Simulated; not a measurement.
# BaMg2Er2Si2, PBE: a self-consistent calculation at fixed positions

Program: an electronic-structure code (development build), plane waves with its own PAW datasets. The cell is a known structure type with other elements put in, at an estimated volume. It was generated, and needn't be a real material.

## Input

Lengths are in Å, energies in eV and positions fractional. Keys for the starting density, mixing and convergence are left out.

```yaml
crystal:
  lattice:
    - [2.431243, 4.211032, 0.0]
    - [-2.431243, 4.211032, 0.0]
    - [-2.431243, 1.403674, 9.223642]
  atoms:
    - { symbol: Ba, position: [0.0, 0.0, 0.0] }
    - { symbol: Mg, position: [0.86439, 0.27122, 0.59317] }
    - { symbol: Mg, position: [0.13561, 0.72878, 0.40683] }
    - { symbol: Er, position: [0.42941, 0.14118, 0.28823] }
    - { symbol: Er, position: [0.57059, 0.85882, 0.71177] }
    - { symbol: Si, position: [0.7579, 0.4842, 0.2737] }
    - { symbol: Si, position: [0.2421, 0.5158, 0.7263] }
kpoints:
  mp_grid: { grid: [4, 5, 2], shift: [0.0, 0.5, 0.0] }
magnetization:
  spin_polarized: false
scf:
  occupations: { method: fermi_dirac }
  lower_state_search: "off"
hamiltonian:
  pseudopotentials: { kind: paw }
  xc: pbe
basis:
  ecutwfc: 420
```

## Result

- Free energy: -35242.0868 eV per cell, -5034.5838 eV per atom (its zero depends on the PAW datasets)
- Energy extrapolated to zero smearing: -35241.5145 eV per cell
- Valence electrons: 82
- k-points at the start of the run: 22
- Spin: not polarised

Electrons near each atom are the smooth valence density's integral over a sphere (radii in Å: Ba 1.40, Mg 1.40, Er 1.40, Si 1.40). The spheres may overlap, only waves up to 11 Å⁻¹ are summed, and the values aren't ionic charges.

| Atom | Electrons |
|---|---|
| Ba 1 | 7.36 |
| Mg 2 | 8.94 |
| Mg 3 | 8.94 |
| Er 4 | 20.12 |
| Er 5 | 20.12 |
| Si 6 | 3.21 |
| Si 7 | 3.21 |

Long-wave Fourier components of the smooth valence density, as its integral over the cell times exp(-iG·r), in electrons:

| h k l | d, Å | Re | Im |
|---|---|---|---|
| 0 0 1 | 9.224 | -18.1 | 0.00 |
| 0 0 2 | 4.612 | -24.2 | 0.00 |
| 1 0 0 | 4.163 | -14.9 | 0.00 |
| 0 1 1 | 4.163 | -14.9 | 0.00 |
| 1 1 0 | 4.163 | -14.9 | 0.00 |
| 0 1 0 | 4.029 | 20.5 | 0.00 |
| 1 0 -1 | 4.029 | 20.5 | 0.00 |
| 1 1 1 | 4.029 | 20.5 | 0.00 |
| 0 1 2 | 3.597 | -13.3 | 0.00 |
| 1 0 1 | 3.597 | -13.3 | 0.00 |
| 1 1 -1 | 3.597 | -13.3 | 0.00 |
| 0 1 -1 | 3.351 | 16.9 | 0.00 |
| 1 0 -2 | 3.351 | 16.9 | 0.00 |
| 1 1 2 | 3.351 | 16.9 | 0.00 |

This state isn't known to be the ground state.
